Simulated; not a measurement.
# RbFeN3O6, PBE: a self-consistent calculation at fixed positions

Program: an electronic-structure code (development build), plane waves with its own PAW datasets. The cell is a known structure type with other elements put in, then strained and with its atoms displaced. It was generated, and needn't be a real material.

## Input

Lengths are in Å, energies in eV and positions fractional. Keys for the starting density, mixing and convergence are left out.

```yaml
crystal:
  lattice:
    - [5.199035, 0.044887, -0.090434]
    - [0.044887, 4.956784, -0.068376]
    - [-0.090434, -0.068376, 5.120941]
  atoms:
    - { symbol: Rb, position: [0.972554, 0.992712, 0.997456] }
    - { symbol: Fe, position: [0.479876, 0.517286, 0.504192], spin: 4.0 }
    - { symbol: "N", position: [0.992419, 0.498204, 0.506658] }
    - { symbol: "N", position: [0.508126, 0.96872, 0.481016] }
    - { symbol: "N", position: [0.473443, 0.500631, 0.007085] }
    - { symbol: O, position: [0.987524, 0.212217, 0.507699] }
    - { symbol: O, position: [0.999022, 0.754039, 0.48516] }
    - { symbol: O, position: [0.48182, 0.01681, 0.210629] }
    - { symbol: O, position: [0.493069, 0.972272, 0.778737] }
    - { symbol: O, position: [0.248317, 0.470717, 0.997768] }
    - { symbol: O, position: [0.790714, 0.510981, 0.022735] }
kpoints:
  mp_grid: { grid: [4, 4, 4], shift: [0.0, 0.0, 0.0] }
magnetization:
  spin_polarized: true
scf:
  occupations: { method: cold, width: 0.0754 }
hamiltonian:
  pseudopotentials: { kind: paw }
  xc: pbe
basis:
  ecutwfc: 420
```

## Result

- Free energy: -12280.2969 eV per cell, -1116.3906 eV per atom (its zero depends on the PAW datasets)
- Energy extrapolated to zero smearing: -12280.2976 eV per cell
- Valence electrons: 76
- k-points at the start of the run: 36
- Spin: collinear
- Total spin moment of the cell: about -0.6 μB

Electrons near each atom are the smooth valence density's integral over a sphere (radii in Å: Rb 1.40, Fe 1.40, N 1.02, O 0.95). The spheres may overlap, only waves up to 11 Å⁻¹ are summed, and the values aren't ionic charges. The spin moments are the program's own, from other spheres that don't overlap.

| Atom | Electrons | Spin moment, μB |
|---|---|---|
| Rb 1 | 7.56 | -0.01 |
| Fe 2 | 14.78 | 3.07 |
| N 3 | 5.41 | -0.35 |
| N 4 | 4.94 | -0.27 |
| N 5 | 5.50 | -0.22 |
| O 6 | 5.56 | -0.24 |
| O 7 | 5.80 | -0.24 |
| O 8 | 5.59 | -0.18 |
| O 9 | 5.47 | -0.15 |
| O 10 | 6.01 | -0.16 |
| O 11 | 5.40 | -0.62 |

Long-wave Fourier components of the smooth valence density, as its integral over the cell times exp(-iG·r), in electrons:

| h k l | d, Å | Re | Im |
|---|---|---|---|
| 1 0 0 | 5.196 | -9.90 | -1.22 |
| 0 0 1 | 5.117 | -8.98 | -0.86 |
| 0 1 0 | 4.955 | -9.76 | 2.53 |
| 1 0 -1 | 3.711 | 3.24 | 0.85 |
| 1 1 0 | 3.617 | 3.40 | 0.16 |
| 0 1 -1 | 3.608 | 5.75 | -2.48 |
| 1 0 1 | 3.584 | 3.99 | 0.88 |
| 1 -1 0 | 3.556 | 4.97 | 4.40 |
| 0 1 1 | 3.513 | 4.61 | -2.40 |
| 1 1 -1 | 3.016 | -4.24 | 0.92 |
| 1 -1 -1 | 2.926 | 2.14 | -2.90 |
| 1 -1 1 | 2.914 | -3.19 | -2.12 |
| 1 1 1 | 2.895 | -2.81 | 2.19 |
| 2 0 0 | 2.598 | 29.1 | 8.15 |

This state isn't known to be the ground state.
